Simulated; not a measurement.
# Zr3Ag, r2SCAN with spin-orbit coupling: a self-consistent calculation at fixed positions

Program: an electronic-structure code (development build), plane waves with its own PAW datasets. The cell is a known structure type with other elements put in, then strained and with its atoms displaced. It was generated, and needn't be a real material.

## Input

Lengths are in Å, energies in eV and positions fractional. Keys for the starting density, mixing and convergence are left out.

```yaml
crystal:
  lattice:
    - [4.446682, 0.030333, 2.1e-05]
    - [0.030333, 4.363275, 0.060654]
    - [2.1e-05, 0.060654, 4.354665]
  atoms:
    - { symbol: Zr, position: [0.963506, 0.500005, 0.512542] }
    - { symbol: Zr, position: [0.488892, 0.023217, 0.459309] }
    - { symbol: Zr, position: [0.506992, 0.482126, 0.94566] }
    - { symbol: Ag, position: [0.944503, 0.019074, 0.003557] }
kpoints:
  mp_grid: { grid: [4, 4, 4], shift: [0.0, 0.5, 0.0] }
magnetization:
  noncollinear: true
  spin_orbit: true
scf:
  occupations: { method: fermi_dirac, width: 0.0626 }
hamiltonian:
  pseudopotentials: { kind: paw_fr }
  xc: r2scan
basis:
  ecutwfc: 500
```

## Result

- Free energy: -20165.4996 eV per cell, -5041.3749 eV per atom (its zero depends on the PAW datasets)
- Energy extrapolated to zero smearing: -20165.4639 eV per cell
- Valence electrons: 55
- k-points at the start of the run: 32
- Spin: spinor wavefunctions, with every site's spin moment under 0.01 μB

Electrons near each atom are the smooth valence density's integral over a sphere (radii in Å: Zr 1.40, Ag 1.40). The spheres may overlap, only waves up to 11 Å⁻¹ are summed, and the values aren't ionic charges.

| Atom | Electrons |
|---|---|
| Zr 1 | 10.11 |
| Zr 2 | 10.11 |
| Zr 3 | 10.16 |
| Ag 4 | 18.29 |

Long-wave Fourier components of the smooth valence density, as its integral over the cell times exp(-iG·r), in electrons:

| h k l | d, Å | Re | Im |
|---|---|---|---|
| 1 0 0 | 4.446 | 6.03 | 7.09 |
| 0 1 0 | 4.362 | 7.02 | -4.05 |
| 0 0 1 | 4.353 | 6.96 | 1.03 |
| 1 1 0 | 3.135 | 6.73 | 2.45 |
| 0 1 1 | 3.125 | 7.39 | -5.69 |
| 1 0 -1 | 3.111 | 6.63 | 4.04 |
| 1 0 1 | 3.110 | 6.21 | 3.34 |
| 1 -1 0 | 3.092 | 5.70 | 2.18 |
| 0 1 -1 | 3.039 | 7.38 | 2.93 |
| 1 1 1 | 2.568 | 24.7 | 5.77 |
| 1 -1 -1 | 2.545 | 23.0 | 4.15 |
| 1 1 -1 | 2.521 | 23.8 | 1.33 |
| 1 -1 1 | 2.498 | 22.9 | 8.33 |
| 2 0 0 | 2.223 | 18.3 | 7.89 |

This state isn't known to be the ground state.
